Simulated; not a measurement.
# Se4Na4K4, r2SCAN: a self-consistent calculation at fixed positions

Program: an electronic-structure code (development build), plane waves with its own PAW datasets. The cell is strained, with displaced atoms. It was generated, and needn't be a real material.

## Input

Lengths are in Å, energies in eV and positions fractional. Keys for the starting density, mixing and convergence are left out.

```yaml
crystal:
  lattice:
    - [7.855105, -0.266573, -0.183759]
    - [-0.159256, 4.950549, 0.129472]
    - [-0.19716, 0.232523, 8.688614]
  atoms:
    - { symbol: Se, position: [0.241041, 0.223427, 0.39995] }
    - { symbol: Se, position: [0.288914, 0.7351, 0.873474] }
    - { symbol: Se, position: [0.717321, 0.26216, 0.102809] }
    - { symbol: Se, position: [0.780258, 0.744643, 0.624631] }
    - { symbol: Na, position: [0.333369, 0.235359, 0.055923] }
    - { symbol: Na, position: [0.144966, 0.738144, 0.560635] }
    - { symbol: Na, position: [0.876981, 0.237402, 0.431196] }
    - { symbol: Na, position: [0.618741, 0.75749, 0.942754] }
    - { symbol: K, position: [0.488651, 0.241956, 0.696453] }
    - { symbol: K, position: [0.036972, 0.8004, 0.228167] }
    - { symbol: K, position: [0.995907, 0.210936, 0.82319] }
    - { symbol: K, position: [0.474483, 0.727965, 0.313825] }
kpoints:
  mp_grid: { grid: [3, 4, 2], shift: [0.0, 0.5, 0.5] }
magnetization:
  spin_polarized: false
scf:
  occupations: { method: fermi_dirac }
  lower_state_search: "off"
hamiltonian:
  pseudopotentials: { kind: paw }
  xc: r2scan
basis:
  ecutwfc: 500
```

## Result

- Free energy: -34051.4832 eV per cell, -2837.6236 eV per atom (its zero depends on the PAW datasets)
- Energy extrapolated to zero smearing: -34051.4832 eV per cell
- Valence electrons: 136
- k-points at the start of the run: 12
- Spin: not polarised

Electrons near each atom are the smooth valence density's integral over a sphere (radii in Å: Se 1.40, Na 1.40, K 1.40). The spheres may overlap, only waves up to 11 Å⁻¹ are summed, and the values aren't ionic charges.

| Atom | Electrons |
|---|---|
| Se 1 | 15.12 |
| Se 2 | 15.08 |
| Se 3 | 15.01 |
| Se 4 | 15.01 |
| Na 5 | 8.27 |
| Na 6 | 8.31 |
| Na 7 | 8.26 |
| Na 8 | 8.35 |
| K 9 | 7.86 |
| K 10 | 7.86 |
| K 11 | 7.83 |
| K 12 | 7.85 |

Long-wave Fourier components of the smooth valence density, as the integral over the cell of the density times exp(-iG·r), in electrons:

| h k l | d, Å | Re | Im |
|---|---|---|---|
| 0 0 1 | 8.673 | -1.08 | 2.68 |
| 1 0 0 | 7.837 | -2.41 | -5.79 |
| 1 0 -1 | 5.945 | -15.1 | 4.23 |
| 1 0 1 | 5.693 | -18.9 | 1.72 |
| 0 1 0 | 4.938 | 3.80 | -0.01 |
| 0 1 1 | 4.387 | -23.2 | -4.52 |
| 0 0 2 | 4.337 | 9.46 | 4.57 |
| 1 -1 0 | 4.304 | 2.70 | -0.83 |
| 0 1 -1 | 4.200 | 20.9 | -0.63 |
| 1 1 0 | 4.061 | 5.31 | -3.59 |
| 1 -1 -1 | 3.964 | -13.6 | 4.39 |
| 2 0 0 | 3.918 | -28.7 | 3.86 |
| 1 0 -2 | 3.866 | -34.8 | 0.01 |
| 1 -1 1 | 3.755 | -19.8 | 4.87 |

This state isn't known to be the ground state.
